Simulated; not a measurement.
# F11NaFe2Ag, a composed functional: a self-consistent calculation at fixed positions

Program: an electronic-structure code (development build), plane waves with its own PAW datasets. The cell is a known structure type with other elements put in, at an estimated volume. It was generated, and needn't be a real material.

## Input

Lengths are in Å, energies in eV and positions fractional. Keys for the starting density, mixing and convergence are left out.

```yaml
crystal:
  lattice:
    - [7.61319983, 0.0, 0.0]
    - [-0.64064403, 5.52003262, 0.0]
    - [-2.09122709, -1.8367518, 4.95792968]
  atoms:
    - { symbol: F, position: [0.3462, 0.7313, 0.6012] }
    - { symbol: F, position: [0.6538, 0.2687, 0.3988] }
    - { symbol: F, position: [0.0108, 0.3366, 0.3448] }
    - { symbol: F, position: [0.9892, 0.6634, 0.6552] }
    - { symbol: Na, position: [0.0, 0.0, 0.0] }
    - { symbol: F, position: [0.5, 0.5, 0.0] }
    - { symbol: F, position: [0.3136, 0.222, 0.519] }
    - { symbol: F, position: [0.6864, 0.778, 0.481] }
    - { symbol: Fe, position: [0.2311, 0.5042, 0.7359] }
    - { symbol: Fe, position: [0.7689, 0.4958, 0.2641] }
    - { symbol: F, position: [0.1106, 0.2627, 0.8416] }
    - { symbol: F, position: [0.8894, 0.7373, 0.1584] }
    - { symbol: F, position: [0.7144, 0.204, 0.9431] }
    - { symbol: F, position: [0.2856, 0.796, 0.0569] }
    - { symbol: Ag, position: [0.5, 0.0, 0.5] }
kpoints:
  mp_grid: { grid: [3, 4, 4], shift: [0.5, 0.5, 0.5] }
magnetization:
  spin_polarized: false
scf:
  occupations: { method: fermi_dirac }
  lower_state_search: "off"
hamiltonian:
  pseudopotentials: { kind: paw }
  xc: { exchange: { rpw86: 0.3, slater: 0.7 }, correlation: pbe }
basis:
  ecutwfc: 420
```

## Result

- Free energy: -26516.1501 eV per cell, -1767.7433 eV per atom (its zero depends on the PAW datasets)
- Energy extrapolated to zero smearing: -26515.7702 eV per cell
- Valence electrons: 137
- k-points at the start of the run: 24
- Spin: not polarised

Electrons near each atom are the smooth valence density's integral over a sphere (radii in Å: F 0.96, Na 1.40, Fe 1.40, Ag 1.40). The spheres may overlap, only waves up to 11 Å⁻¹ are summed, and the values aren't ionic charges.

| Atom | Electrons |
|---|---|
| F 1 | 6.61 |
| F 2 | 6.61 |
| F 3 | 6.58 |
| F 4 | 6.58 |
| Na 5 | 8.43 |
| F 6 | 6.58 |
| F 7 | 6.63 |
| F 8 | 6.63 |
| Fe 9 | 15.93 |
| Fe 10 | 15.93 |
| F 11 | 6.59 |
| F 12 | 6.59 |
| F 13 | 6.59 |
| F 14 | 6.59 |
| Ag 15 | 18.07 |

Long-wave Fourier components of the smooth valence density, as its integral over the cell times exp(-iG·r), in electrons:

| h k l | d, Å | Re | Im |
|---|---|---|---|
| 1 0 0 | 6.866 | -4.32 | 0.00 |
| 1 0 -1 | 5.180 | -13.1 | 0.00 |
| 0 1 0 | 5.176 | -13.3 | 0.00 |
| 0 0 1 | 4.958 | -15.3 | 0.00 |
| 1 -1 0 | 4.724 | -15.5 | 0.00 |
| 0 1 -1 | 4.431 | -5.49 | 0.00 |
| 1 1 -1 | 4.041 | 65.5 | 0.00 |
| 1 1 0 | 3.720 | -9.09 | 0.00 |
| 2 0 -1 | 3.621 | -11.0 | 0.00 |
| 1 -1 1 | 3.470 | -7.09 | 0.00 |
| 2 0 0 | 3.433 | -5.76 | 0.00 |
| 1 0 1 | 3.400 | 51.9 | 0.00 |
| 1 -1 -1 | 3.372 | 46.1 | 0.00 |
| 2 -1 0 | 3.249 | 46.4 | 0.00 |

This state isn't known to be the ground state.
